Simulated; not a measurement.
# In4As4Ca2, PBE with spin-orbit coupling: a self-consistent calculation at fixed positions

Program: an electronic-structure code (development build), plane waves with its own PAW datasets. The cell is strained, with displaced atoms. It was generated, and needn't be a real material.

## Input

Lengths are in Å, energies in eV and positions fractional. Keys for the starting density, mixing and convergence are left out.

```yaml
crystal:
  lattice:
    - [4.167035, -0.001476, -0.001103]
    - [-2.084796, 3.606873, 0.002659]
    - [-0.004714, 0.0104, 17.679462]
  atoms:
    - { symbol: In, position: [0.367178, 0.687105, 0.170572] }
    - { symbol: In, position: [0.663005, 0.278872, 0.673673] }
    - { symbol: In, position: [0.301704, 0.649209, 0.330544] }
    - { symbol: In, position: [0.69662, 0.336064, 0.841226] }
    - { symbol: As, position: [0.316358, 0.648928, 0.607326] }
    - { symbol: As, position: [0.703288, 0.334119, 0.112779] }
    - { symbol: As, position: [0.307302, 0.632688, 0.894775] }
    - { symbol: As, position: [0.6739, 0.394751, 0.385296] }
    - { symbol: Ca, position: [0.002874, 0.998365, 0.010951] }
    - { symbol: Ca, position: [0.005368, 0.985273, 0.487601] }
kpoints:
  mp_grid: { grid: [5, 5, 1], shift: [0.5, 0.5, 0.0] }
magnetization:
  noncollinear: true
  spin_orbit: true
scf:
  occupations: { method: fermi_dirac, width: 0.0113 }
hamiltonian:
  pseudopotentials: { kind: paw_fr }
  xc: pbe
basis:
  ecutwfc: 420
```

## Result

- Free energy: -45462.4518 eV per cell, -4546.2452 eV per atom (its zero depends on the PAW datasets)
- Energy extrapolated to zero smearing: -45462.4518 eV per cell
- Valence electrons: 132
- k-points at the start of the run: 13
- Spin: spinor wavefunctions, with every site's spin moment under 0.01 μB

Electrons near each atom are the smooth valence density's integral over a sphere (radii in Å: In 1.40, As 1.40, Ca 1.40). The spheres may overlap, only waves up to 11 Å⁻¹ are summed, and the values aren't ionic charges.

| Atom | Electrons |
|---|---|
| In 1 | 11.58 |
| In 2 | 11.48 |
| In 3 | 11.62 |
| In 4 | 11.58 |
| As 5 | 14.14 |
| As 6 | 14.26 |
| As 7 | 14.27 |
| As 8 | 14.32 |
| Ca 9 | 8.43 |
| Ca 10 | 8.42 |

Long-wave Fourier components of the smooth valence density, as its integral over the cell times exp(-iG·r), in electrons:

| h k l | d, Å | Re | Im |
|---|---|---|---|
| 0 0 1 | 17.680 | 1.19 | -2.79 |
| 0 0 2 | 8.840 | 3.85 | 1.28 |
| 0 0 3 | 5.893 | 1.00 | -0.13 |
| 0 0 4 | 4.420 | -49.6 | 2.21 |
| 1 -1 0 | 3.609 | -28.6 | 1.95 |
| 1 0 0 | 3.607 | -20.4 | 0.57 |
| 0 1 0 | 3.606 | -30.8 | 0.46 |
| 1 -1 -1 | 3.537 | -2.10 | 6.35 |
| 0 0 5 | 3.536 | -3.47 | -0.31 |
| 1 -1 1 | 3.535 | -4.51 | -1.61 |
| 1 0 1 | 3.534 | 1.22 | 2.83 |
| 0 1 1 | 3.534 | 6.12 | -0.82 |
| 1 0 -1 | 3.534 | 0.67 | 1.90 |
| 0 1 -1 | 3.533 | -4.46 | -4.98 |

This state isn't known to be the ground state.
